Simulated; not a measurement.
# RhMn3NO3ZrCa, a composed functional: a self-consistent calculation at fixed positions

Program: an electronic-structure code (development build), plane waves with its own PAW datasets. The cell is a stack of two films. It was generated, and needn't be a real material.

## Input

Lengths are in Å, energies in eV and positions fractional. Keys for the starting density, mixing and convergence are left out.

```yaml
crystal:
  lattice:
    - [3.86739, 0.043754, 0.037047]
    - [0.043754, 4.00984, -0.023762]
    - [0.080145, -0.051404, 9.007829]
  atoms:
    - { symbol: Rh, position: [0.315846, 0.962225, 0.123814], spin: 1.0 }
    - { symbol: Mn, position: [0.339812, 0.486876, 0.332208], spin: 4.5 }
    - { symbol: Mn, position: [0.815557, 0.997276, 0.33352], spin: 4.5 }
    - { symbol: Mn, position: [0.895394, 0.49331, 0.110232], spin: 4.5 }
    - { symbol: "N", position: [0.83659, 0.459348, 0.32886], spin: 0.0 }
    - { symbol: O, position: [0.94395, 0.064245, 0.594852], spin: 0.0 }
    - { symbol: O, position: [0.447146, 0.535832, 0.580495], spin: 0.0 }
    - { symbol: O, position: [0.500575, 0.067604, 0.825015], spin: 0.0 }
    - { symbol: Zr, position: [0.450418, 0.078184, 0.589872], spin: 0.0 }
    - { symbol: Ca, position: [0.979159, 0.593001, 0.816221], spin: 0.0 }
kpoints:
  mp_grid: { grid: [5, 5, 2], shift: [0.0, 0.5, 0.5] }
magnetization:
  spin_polarized: true
scf:
  occupations: { method: fermi_dirac }
hamiltonian:
  pseudopotentials: { kind: paw }
  xc:
    exchange: { pbe: { weight: 1.0, kappa: 1.26, mu: 0.2116 } }
    correlation: pbesol
basis:
  ecutwfc: 420
```

## Result

- Free energy: -26231.2463 eV per cell, -2623.1246 eV per atom (its zero depends on the PAW datasets)
- Energy extrapolated to zero smearing: -26231.1769 eV per cell
- Valence electrons: 107
- k-points at the start of the run: 25
- Spin: collinear
- Total spin moment of the cell: about 4.6 μB

Electrons near each atom are the smooth valence density's integral over a sphere (radii in Å: Rh 1.40, Mn 1.40, N 1.02, O 0.95, Zr 1.40, Ca 1.40). The spheres may overlap, only waves up to 11 Å⁻¹ are summed, and the values aren't ionic charges. The spin moments are the program's own, from other spheres that don't overlap.

| Atom | Electrons | Spin moment, μB |
|---|---|---|
| Rh 1 | 16.15 | 0.27 |
| Mn 2 | 14.88 | -2.65 |
| Mn 3 | 14.79 | 2.72 |
| Mn 4 | 14.45 | 3.18 |
| N 5 | 5.08 | 0.00 |
| O 6 | 5.86 | 0.03 |
| O 7 | 5.83 | -0.02 |
| O 8 | 5.56 | 0.04 |
| Zr 9 | 11.14 | 0.01 |
| Ca 10 | 8.36 | 0.05 |

Long-wave Fourier components of the smooth valence density, as its integral over the cell times exp(-iG·r), in electrons:

| h k l | d, Å | Re | Im |
|---|---|---|---|
| 0 0 1 | 9.006 | -6.82 | -23.9 |
| 0 0 2 | 4.503 | -12.2 | -8.36 |
| 0 1 0 | 4.009 | 2.43 | -2.15 |
| 1 0 0 | 3.866 | -1.01 | -1.59 |
| 0 1 -1 | 3.679 | -4.81 | 1.67 |
| 0 1 1 | 3.646 | -2.38 | 11.6 |
| 1 0 1 | 3.577 | 9.74 | -7.13 |
| 1 0 -1 | 3.529 | 9.08 | 2.08 |
| 0 1 -2 | 3.012 | 2.83 | 6.29 |
| 0 0 3 | 3.002 | 3.32 | -3.78 |
| 0 1 2 | 2.977 | 1.56 | -9.20 |
| 1 0 2 | 2.961 | -11.5 | -0.62 |
| 1 0 -2 | 2.907 | 5.78 | -3.62 |
| 1 1 0 | 2.814 | -7.31 | 3.99 |

This state isn't known to be the ground state.
